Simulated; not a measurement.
# Ga9Ru3Tm3, a composed functional: a self-consistent calculation at fixed positions

Program: an electronic-structure code (development build), plane waves with its own PAW datasets. The cell is strained, with displaced atoms. It was generated, and needn't be a real material.

## Input

Lengths are in Å, energies in eV and positions fractional. Keys for the starting density, mixing and convergence are left out.

```yaml
crystal:
  lattice:
    - [6.479574, 0.004056, -0.024013]
    - [0.004056, 6.28755, -0.008907]
    - [-0.024013, -0.008907, 6.419718]
  atoms:
    - { symbol: Ga, position: [0.483498, 0.542354, 0.543595] }
    - { symbol: Ga, position: [0.181783, 0.169292, 0.220453] }
    - { symbol: Ga, position: [0.801288, 0.206791, 0.205894] }
    - { symbol: Ga, position: [0.795536, 0.77564, 0.171275] }
    - { symbol: Ga, position: [0.249569, 0.80936, 0.253659] }
    - { symbol: Ga, position: [0.181924, 0.772896, 0.836278] }
    - { symbol: Ga, position: [0.770728, 0.794848, 0.793604] }
    - { symbol: Ga, position: [0.768422, 0.201685, 0.825467] }
    - { symbol: Ga, position: [0.189386, 0.214231, 0.824217] }
    - { symbol: Ru, position: [0.494176, 0.994016, 0.040264] }
    - { symbol: Ru, position: [0.989835, 0.50705, 0.995719] }
    - { symbol: Ru, position: [0.009793, 0.026561, 0.493951] }
    - { symbol: Tm, position: [0.975341, 0.503766, 0.483198] }
    - { symbol: Tm, position: [0.495036, 0.991483, 0.462754] }
    - { symbol: Tm, position: [0.517484, 0.453995, 0.99884] }
kpoints:
  mp_grid: { grid: [3, 3, 3], shift: [0.0, 0.0, 0.5] }
magnetization:
  spin_polarized: false
scf:
  occupations: { method: fermi_dirac }
  lower_state_search: "off"
hamiltonian:
  pseudopotentials: { kind: paw }
  xc: { exchange: { pbe: 0.38, rpw86: 0.62 }, correlation: pbesol }
basis:
  ecutwfc: 420
```

## Result

- Free energy: -90912.8089 eV per cell, -6060.8539 eV per atom (its zero depends on the PAW datasets)
- Energy extrapolated to zero smearing: -90912.2395 eV per cell
- Valence electrons: 234
- k-points at the start of the run: 14
- Spin: not polarised

Electrons near each atom are the smooth valence density's integral over a sphere (radii in Å: Ga 1.40, Ru 1.40, Tm 1.40). The spheres may overlap, only waves up to 11 Å⁻¹ are summed, and the values aren't ionic charges.

| Atom | Electrons |
|---|---|
| Ga 1 | 11.88 |
| Ga 2 | 12.69 |
| Ga 3 | 12.50 |
| Ga 4 | 12.40 |
| Ga 5 | 12.60 |
| Ga 6 | 12.26 |
| Ga 7 | 12.32 |
| Ga 8 | 12.40 |
| Ga 9 | 12.24 |
| Ru 10 | 15.44 |
| Ru 11 | 15.44 |
| Ru 12 | 15.29 |
| Tm 13 | 20.97 |
| Tm 14 | 21.14 |
| Tm 15 | 21.11 |

Long-wave Fourier components of the smooth valence density, as its integral over the cell times exp(-iG·r), in electrons:

| h k l | d, Å | Re | Im |
|---|---|---|---|
| 1 0 0 | 6.479 | 5.75 | 4.87 |
| 0 0 1 | 6.420 | 13.1 | -10.0 |
| 0 1 0 | 6.287 | 8.93 | -1.22 |
| 1 0 -1 | 4.577 | -9.09 | 4.53 |
| 1 0 1 | 4.543 | -16.5 | 8.30 |
| 1 1 0 | 4.515 | -14.5 | -11.9 |
| 1 -1 0 | 4.509 | -18.0 | -4.73 |
| 0 1 -1 | 4.498 | -13.2 | 6.24 |
| 0 1 1 | 4.486 | -14.8 | -20.9 |
| 1 1 -1 | 3.706 | 20.4 | 4.93 |
| 1 -1 -1 | 3.696 | 13.7 | -21.6 |
| 1 -1 1 | 3.684 | 7.58 | 3.47 |
| 1 1 1 | 3.681 | -2.85 | 17.8 |
| 2 0 0 | 3.240 | 25.6 | -0.28 |

This state isn't known to be the ground state.
